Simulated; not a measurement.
# La2Pd4Si4, r2SCAN: a self-consistent calculation at fixed positions

Program: an electronic-structure code (development build), plane waves with its own PAW datasets. The cell is a slab in vacuum. It was generated, and needn't be a real material.

## Input

Lengths are in Å, energies in eV and positions fractional. Keys for the starting density, mixing and convergence are left out.

```yaml
crystal:
  lattice:
    - [5.734675, 0.0, 0.0]
    - [0.160292, -6.093394, 0.0]
    - [0.0, 0.0, 20.86312409]
  atoms:
    - { symbol: La, position: [0.141498, 0.740029, 0.44082809] }
    - { symbol: La, position: [0.398383, 0.278784, 0.5603293] }
    - { symbol: Pd, position: [0.643968, 0.972237, 0.44181029] }
    - { symbol: Pd, position: [0.887551, 0.508633, 0.56347036] }
    - { symbol: Pd, position: [0.632891, 0.542335, 0.43841404] }
    - { symbol: Pd, position: [0.943351, 0.976721, 0.55195546] }
    - { symbol: Si, position: [0.333606, 0.269235, 0.40741741] }
    - { symbol: Si, position: [0.615191, 0.764453, 0.53234118] }
    - { symbol: Si, position: [0.956008, 0.238978, 0.47631179] }
    - { symbol: Si, position: [0.23969, 0.765145, 0.59258259] }
kpoints:
  mp_grid: { grid: [3, 3, 1], shift: [0.0, 0.0, 0.0] }
magnetization:
  spin_polarized: false
scf:
  occupations: { method: fermi_dirac, width: 0.0352 }
  lower_state_search: "off"
hamiltonian:
  pseudopotentials: { kind: paw }
  xc: r2scan
efield:
  axis: 3
  dipole_correction: true
basis:
  ecutwfc: 500
```

## Result

- Free energy: -43031.2038 eV per cell, -4303.1204 eV per atom (its zero depends on the PAW datasets)
- Energy extrapolated to zero smearing: -43031.1853 eV per cell
- Valence electrons: 110
- k-points at the start of the run: 5
- Spin: not polarised

Electrons near each atom are the smooth valence density's integral over a sphere (radii in Å: La 1.40, Pd 1.40, Si 1.40). The spheres may overlap, only waves up to 11 Å⁻¹ are summed, and the values aren't ionic charges.

| Atom | Electrons |
|---|---|
| La 1 | 8.19 |
| La 2 | 8.15 |
| Pd 3 | 17.49 |
| Pd 4 | 17.46 |
| Pd 5 | 17.45 |
| Pd 6 | 17.71 |
| Si 7 | 3.14 |
| Si 8 | 3.95 |
| Si 9 | 3.56 |
| Si 10 | 3.38 |

Long-wave Fourier components of the smooth valence density, as the integral over the cell of the density times exp(-iG·r), in electrons:

| h k l | d, Å | Re | Im |
|---|---|---|---|
| 0 0 1 | 20.863 | -101 | -0.19 |
| 0 0 2 | 10.432 | 75.2 | 0.30 |
| 0 0 3 | 6.954 | -41.4 | -0.27 |
| 0 1 0 | 6.093 | -1.44 | 10.4 |
| 0 1 1 | 5.849 | 3.60 | -10.5 |
| 0 1 -1 | 5.849 | -2.09 | -8.73 |
| 1 0 0 | 5.733 | 4.41 | 26.4 |
| 1 0 1 | 5.528 | -1.86 | -12.1 |
| 1 0 -1 | 5.528 | -7.02 | -38.0 |
| 0 1 2 | 5.261 | -4.74 | 8.87 |
| 0 1 -2 | 5.261 | 6.83 | 5.85 |
| 0 0 4 | 5.216 | 7.45 | 0.04 |
| 1 0 2 | 5.024 | -0.24 | -2.32 |
| 1 0 -2 | 5.024 | 9.02 | 44.5 |

This state isn't known to be the ground state.
